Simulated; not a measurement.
# N2H12B2, r2SCAN: a self-consistent calculation at fixed positions

Program: an electronic-structure code (development build), plane waves with its own PAW datasets. The cell is strained, with displaced atoms. It was generated, and needn't be a real material.

## Input

Lengths are in Å, energies in eV and positions fractional. Keys for the starting density, mixing and convergence are left out.

```yaml
crystal:
  lattice:
    - [5.453953, -0.042939, -0.000797]
    - [-0.038896, 4.952125, 0.031629]
    - [-0.000736, 0.03227, 5.167338]
  atoms:
    - { symbol: "N", position: [0.997491, 0.242398, 0.308083] }
    - { symbol: "N", position: [0.508133, 0.75131, 0.810657] }
    - { symbol: H, position: [0.000269, 0.463655, 0.350061] }
    - { symbol: H, position: [0.504237, 0.551411, 0.844458] }
    - { symbol: H, position: [0.134987, 0.151747, 0.392561] }
    - { symbol: H, position: [0.365168, 0.854668, 0.912253] }
    - { symbol: H, position: [0.861278, 0.142458, 0.400641] }
    - { symbol: H, position: [0.642779, 0.852402, 0.902524] }
    - { symbol: B, position: [0.987467, 0.186695, 0.998614] }
    - { symbol: B, position: [0.507531, 0.820325, 0.499117] }
    - { symbol: H, position: [0.00059, 0.960031, 0.937263] }
    - { symbol: H, position: [0.491871, 0.045611, 0.440167] }
    - { symbol: H, position: [0.179648, 0.270269, 0.900017] }
    - { symbol: H, position: [0.311294, 0.732606, 0.403273] }
    - { symbol: H, position: [0.820086, 0.269461, 0.901218] }
    - { symbol: H, position: [0.679853, 0.733701, 0.387934] }
kpoints:
  mp_grid: { grid: [4, 4, 4], shift: [0.0, 0.5, 0.5] }
magnetization:
  spin_polarized: false
scf:
  occupations: { method: fermi_dirac, width: 0.0277 }
  lower_state_search: "off"
hamiltonian:
  pseudopotentials: { kind: paw }
  xc: r2scan
basis:
  ecutwfc: 500
```

## Result

- Free energy: -1277.6798 eV per cell, -79.8550 eV per atom (its zero depends on the PAW datasets)
- Energy extrapolated to zero smearing: -1277.6798 eV per cell
- Valence electrons: 28
- k-points at the start of the run: 32
- Spin: not polarised

Electrons near each atom are the smooth valence density's integral over a sphere (radii in Å: N 1.02, H 0.66, B 1.15). The spheres may overlap, only waves up to 11 Å⁻¹ are summed, and the values aren't ionic charges.

| Atom | Electrons |
|---|---|
| N 1 | 5.55 |
| N 2 | 5.55 |
| H 3 | 0.77 |
| H 4 | 0.97 |
| H 5 | 1.03 |
| H 6 | 0.84 |
| H 7 | 0.98 |
| H 8 | 0.98 |
| B 9 | 3.75 |
| B 10 | 3.63 |
| H 11 | 0.82 |
| H 12 | 0.84 |
| H 13 | 0.78 |
| H 14 | 0.77 |
| H 15 | 0.86 |
| H 16 | 0.81 |

Long-wave Fourier components of the smooth valence density, as its integral over the cell times exp(-iG·r), in electrons:

| h k l | d, Å | Re | Im |
|---|---|---|---|
| 1 0 0 | 5.453 | 0.08 | 0.57 |
| 0 0 1 | 5.167 | 0.14 | -0.11 |
| 0 1 0 | 4.951 | 3.77 | -0.01 |
| 1 0 -1 | 3.751 | 1.58 | 7.91 |
| 1 0 1 | 3.751 | 1.27 | -7.49 |
| 1 -1 0 | 3.695 | 0.18 | 13.9 |
| 1 1 0 | 3.638 | -0.04 | -13.5 |
| 0 1 1 | 3.598 | -6.87 | -0.92 |
| 0 1 -1 | 3.553 | 6.61 | -0.53 |
| 1 -1 -1 | 3.019 | 2.20 | -0.54 |
| 1 -1 1 | 2.992 | 2.16 | 0.93 |
| 1 1 1 | 2.987 | 2.18 | 0.19 |
| 1 1 -1 | 2.962 | 2.19 | -0.55 |
| 2 0 0 | 2.727 | 8.89 | -0.17 |

This state isn't known to be the ground state.
